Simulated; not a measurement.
# In2Fe2O6, a composed functional: a self-consistent calculation at fixed positions

Program: an electronic-structure code (development build), plane waves with its own PAW datasets. The cell matches entry 2009424 of the Crystallography Open Database, at 0.991 times its volume per atom.

## Input

Lengths are in Å, energies in eV and positions fractional. Keys for the starting density, mixing and convergence are left out.

```yaml
crystal:
  lattice:
    - [3.316418, 0.0, 0.0]
    - [-1.658209, 2.872106, 0.0]
    - [0.0, 0.0, 12.136276]
  atoms:
    - { symbol: In, position: [0.0, 0.0, 0.0] }
    - { symbol: In, position: [0.0, 0.0, 0.5] }
    - { symbol: Fe, position: [0.66667, 0.33333, 0.25] }
    - { symbol: Fe, position: [0.33333, 0.66667, 0.75] }
    - { symbol: O, position: [0.66667, 0.33333, 0.085] }
    - { symbol: O, position: [0.33333, 0.66667, 0.585] }
    - { symbol: O, position: [0.66667, 0.33333, 0.415] }
    - { symbol: O, position: [0.33333, 0.66667, 0.915] }
    - { symbol: O, position: [0.0, 0.0, 0.25] }
    - { symbol: O, position: [0.0, 0.0, 0.75] }
kpoints:
  mp_grid: { grid: [4, 4, 1], shift: [0, 0, 0] }
magnetization:
  spin_polarized: false
scf:
  occupations: { method: fermi_dirac }
hamiltonian:
  pseudopotentials: { kind: paw }
  xc: { preset: r2scan0, exx: 0.138 }
basis:
  ecutwfc: 500
```

## Result

The hybrid ran on the mesh above. Its free energy and density were then corrected to a 6×6×2 mesh, by adding the change that an r2SCAN run showed between the two meshes.

- Free energy: -23598.7790 eV per cell, -2359.8779 eV per atom (its zero depends on the PAW datasets)
- Valence electrons: 94
- k-points at the start of the run: 4
- Spin: not polarised

Electrons near each atom are the smooth valence density's integral over a sphere (radii in Å: In 1.40, Fe 1.40, O 0.95). The spheres may overlap, only waves up to 11 Å⁻¹ are summed, and the values aren't ionic charges.

| Atom | Electrons |
|---|---|
| In 1 | 11.62 |
| In 2 | 11.62 |
| Fe 3 | 16.16 |
| Fe 4 | 16.16 |
| O 5 | 5.75 |
| O 6 | 5.75 |
| O 7 | 5.75 |
| O 8 | 5.75 |
| O 9 | 5.70 |
| O 10 | 5.70 |

Long-wave Fourier components of the smooth valence density, as its integral over the cell times exp(-iG·r), in electrons:

| h k l | d, Å | Re | Im |
|---|---|---|---|
| 0 0 2 | 6.068 | -7.04 | 0.00 |
| 0 0 4 | 3.034 | 36.7 | 0.00 |
| 0 1 0 | 2.872 | 3.44 | 0.00 |
| 1 0 0 | 2.872 | 3.44 | 0.00 |
| 1 -1 0 | 2.872 | 3.44 | 0.00 |
| 0 1 1 | 2.795 | -26.5 | 0.00 |
| 0 1 -1 | 2.795 | 26.5 | 0.00 |
| 1 0 1 | 2.795 | 26.5 | 0.00 |
| 1 0 -1 | 2.795 | -26.5 | 0.00 |
| 1 -1 1 | 2.795 | -26.5 | 0.00 |
| 1 -1 -1 | 2.795 | 26.5 | 0.00 |
| 0 1 2 | 2.596 | 11.5 | 0.00 |
| 0 1 -2 | 2.596 | 11.5 | 0.00 |
| 1 0 2 | 2.596 | 11.5 | 0.00 |

This state isn't known to be the ground state.
